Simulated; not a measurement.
# SeZn, HSE06: a self-consistent calculation at fixed positions

Program: an electronic-structure code (development build), plane waves with its own PAW datasets. The cell matches entry 1538613 of the Crystallography Open Database, at 0.960 times its volume per atom.

## Input

Lengths are in Å, energies in eV and positions fractional. Keys for the starting density, mixing and convergence are left out.

```yaml
crystal:
  lattice:
    - [0.0, 2.847752, 2.847752]
    - [2.847752, 0.0, 2.847752]
    - [2.847752, 2.847752, 0.0]
  atoms:
    - { symbol: Se, position: [0.0, 0.0, 0.0] }
    - { symbol: Zn, position: [0.25, 0.25, 0.25] }
kpoints:
  mp_grid: { grid: [3, 3, 3], shift: [0, 0, 0] }
magnetization:
  spin_polarized: false
scf:
  occupations: { method: fermi_dirac, width: 0.0108 }
hamiltonian:
  pseudopotentials: { kind: paw }
  xc: hse06
basis:
  ecutwfc: 420
```

## Result

The hybrid ran on the mesh above. Its free energy and density were then corrected to a 6×6×6 mesh, by adding the change that a PBE run showed between the two meshes.

- Free energy: -8791.2133 eV per cell, -4395.6066 eV per atom (its zero depends on the PAW datasets)
- Valence electrons: 28
- k-points at the start of the run: 4
- Spin: not polarised

Electrons near each atom are the smooth valence density's integral over a sphere (radii in Å: Se 1.40, Zn 1.40). The spheres may overlap, only waves up to 11 Å⁻¹ are summed, and the values aren't ionic charges.

| Atom | Electrons |
|---|---|
| Se 1 | 15.18 |
| Zn 2 | 11.29 |

Long-wave Fourier components of the smooth valence density, as its integral over the cell times exp(-iG·r), in electrons:

| h k l | d, Å | Re | Im |
|---|---|---|---|
| 1 1 1 | 3.288 | 11.6 | 8.81 |
| 0 0 1 | 3.288 | 11.6 | -8.81 |
| 0 1 0 | 3.288 | 11.6 | -8.81 |
| 1 0 0 | 3.288 | 11.6 | -8.81 |
| 0 1 1 | 2.848 | 2.33 | 0.00 |
| 1 0 1 | 2.848 | 2.33 | 0.00 |
| 1 1 0 | 2.848 | 2.33 | 0.00 |
| 0 1 -1 | 2.014 | 14.3 | 0.00 |
| 1 0 -1 | 2.014 | 14.3 | 0.00 |
| 1 1 2 | 2.014 | 14.3 | 0.00 |
| 1 2 1 | 2.014 | 14.3 | 0.00 |
| 1 -1 0 | 2.014 | 14.3 | 0.00 |
| 2 1 1 | 2.014 | 14.3 | 0.00 |
| 0 2 1 | 1.717 | 6.55 | 5.61 |

This state isn't known to be the ground state.
